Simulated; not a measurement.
# Pd4I2Al, PBE: a self-consistent calculation at fixed positions

Program: an electronic-structure code (development build), plane waves with its own PAW datasets. The cell is a crystal's, with a point defect. It was generated, and needn't be a real material.

## Input

Lengths are in Å, energies in eV and positions fractional. Keys for the starting density, mixing and convergence are left out.

```yaml
crystal:
  lattice:
    - [-0.037426, 4.08782, -0.05089]
    - [4.054542, -0.037426, -0.034223]
    - [2.091155, 2.148019, -9.790646]
  atoms:
    - { symbol: Pd, position: [0.928817, 0.028359, 0.015203] }
    - { symbol: I, position: [0.194962, 0.196026, 0.623973] }
    - { symbol: I, position: [0.826969, 0.79966, 0.37685] }
    - { symbol: Pd, position: [0.020332, 0.576196, 0.819662] }
    - { symbol: Pd, position: [0.399684, 0.884191, 0.163539] }
    - { symbol: Pd, position: [0.91661, 0.437383, 0.165206] }
    - { symbol: Al, position: [0.491166, 0.512014, 0.004985] }
kpoints:
  mp_grid: { grid: [5, 5, 2], shift: [0.5, 0.5, 0.0] }
magnetization:
  spin_polarized: false
scf:
  occupations: { method: fermi_dirac }
  lower_state_search: "off"
hamiltonian:
  pseudopotentials: { kind: paw }
  xc: pbe
basis:
  ecutwfc: 420
```

## Result

- Free energy: -43455.8139 eV per cell, -6207.9734 eV per atom (its zero depends on the PAW datasets)
- Energy extrapolated to zero smearing: -43455.7533 eV per cell
- Valence electrons: 109
- k-points at the start of the run: 26
- Spin: not polarised

Electrons near each atom are the smooth valence density's integral over a sphere (radii in Å: Pd 1.40, I 1.40, Al 1.40). The spheres may overlap, only waves up to 11 Å⁻¹ are summed, and the values aren't ionic charges.

| Atom | Electrons |
|---|---|
| Pd 1 | 17.59 |
| I 2 | 15.04 |
| I 3 | 15.04 |
| Pd 4 | 17.19 |
| Pd 5 | 17.55 |
| Pd 6 | 17.48 |
| Al 7 | 2.27 |

Long-wave Fourier components of the smooth valence density, as its integral over the cell times exp(-iG·r), in electrons:

| h k l | d, Å | Re | Im |
|---|---|---|---|
| 0 0 1 | 9.745 | 21.7 | -15.6 |
| 0 0 2 | 4.872 | -7.09 | -18.0 |
| 1 0 1 | 4.020 | 27.4 | 14.5 |
| 0 1 1 | 3.982 | 14.2 | -7.59 |
| 1 0 0 | 3.979 | 35.9 | 2.31 |
| 0 1 0 | 3.955 | 5.64 | 7.89 |
| 1 0 2 | 3.499 | -17.4 | 15.7 |
| 0 1 2 | 3.466 | -2.77 | -17.0 |
| 1 0 -1 | 3.420 | -5.29 | -4.18 |
| 0 1 -1 | 3.413 | -11.6 | 11.3 |
| 0 0 3 | 3.248 | -9.27 | -8.07 |
| 1 -1 0 | 2.905 | -4.21 | 0.81 |
| 1 0 3 | 2.857 | 16.7 | 0.38 |
| 1 1 1 | 2.851 | -0.77 | -7.13 |

This state isn't known to be the ground state.
